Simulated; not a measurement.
# V6Ge2, r2SCAN: a self-consistent calculation at fixed positions

Program: an electronic-structure code (development build), plane waves with its own PAW datasets. The cell is a known structure type with other elements put in, at an estimated volume. It was generated, and needn't be a real material.

## Input

Lengths are in Å, energies in eV and positions fractional. Keys for the starting density, mixing and convergence are left out.

```yaml
crystal:
  lattice:
    - [4.679537, 0.0, 0.0]
    - [0.0, 4.679537, 0.0]
    - [0.0, 0.0, 4.679537]
  atoms:
    - { symbol: V, position: [0.25, 0.0, 0.5] }
    - { symbol: V, position: [0.5, 0.75, 0.0] }
    - { symbol: V, position: [0.75, 0.0, 0.5] }
    - { symbol: V, position: [0.5, 0.25, 0.0] }
    - { symbol: V, position: [0.0, 0.5, 0.75] }
    - { symbol: V, position: [0.0, 0.5, 0.25] }
    - { symbol: Ge, position: [0.0, 0.0, 0.0] }
    - { symbol: Ge, position: [0.5, 0.5, 0.5] }
kpoints:
  mp_grid: { grid: [4, 4, 4], shift: [0.0, 0.0, 0.0] }
magnetization:
  spin_polarized: false
scf:
  occupations: { method: gaussian, width: 0.0143 }
  lower_state_search: "off"
hamiltonian:
  pseudopotentials: { kind: paw }
  xc: r2scan
basis:
  ecutwfc: 500
```

## Result

- Free energy: -26111.1905 eV per cell, -3263.8988 eV per atom (its zero depends on the PAW datasets)
- Energy extrapolated to zero smearing: -26111.1888 eV per cell
- Valence electrons: 106
- k-points at the start of the run: 10
- Spin: not polarised

Electrons near each atom are the smooth valence density's integral over a sphere (radii in Å: V 1.40, Ge 1.40). The spheres may overlap, only waves up to 11 Å⁻¹ are summed, and the values aren't ionic charges.

| Atom | Electrons |
|---|---|
| V 1 | 12.67 |
| V 2 | 12.67 |
| V 3 | 12.67 |
| V 4 | 12.67 |
| V 5 | 12.67 |
| V 6 | 12.67 |
| Ge 7 | 13.61 |
| Ge 8 | 13.61 |

Long-wave Fourier components of the smooth valence density, as its integral over the cell times exp(-iG·r), in electrons:

| h k l | d, Å | Re | Im |
|---|---|---|---|
| 0 1 1 | 3.309 | 2.51 | 0.00 |
| 0 1 -1 | 3.309 | 2.51 | 0.00 |
| 1 0 1 | 3.309 | 2.51 | 0.00 |
| 1 0 -1 | 3.309 | 2.51 | 0.00 |
| 1 1 0 | 3.309 | 2.51 | 0.00 |
| 1 -1 0 | 3.309 | 2.51 | 0.00 |
| 0 0 2 | 2.340 | 30.0 | 0.00 |
| 0 2 0 | 2.340 | 30.0 | 0.00 |
| 2 0 0 | 2.340 | 30.0 | 0.00 |
| 0 1 2 | 2.093 | 23.7 | 0.00 |
| 0 1 -2 | 2.093 | 23.7 | 0.00 |
| 0 2 1 | 2.093 | -23.7 | 0.00 |
| 0 2 -1 | 2.093 | -23.7 | 0.00 |
| 1 0 2 | 2.093 | -23.7 | 0.00 |

This state isn't known to be the ground state.
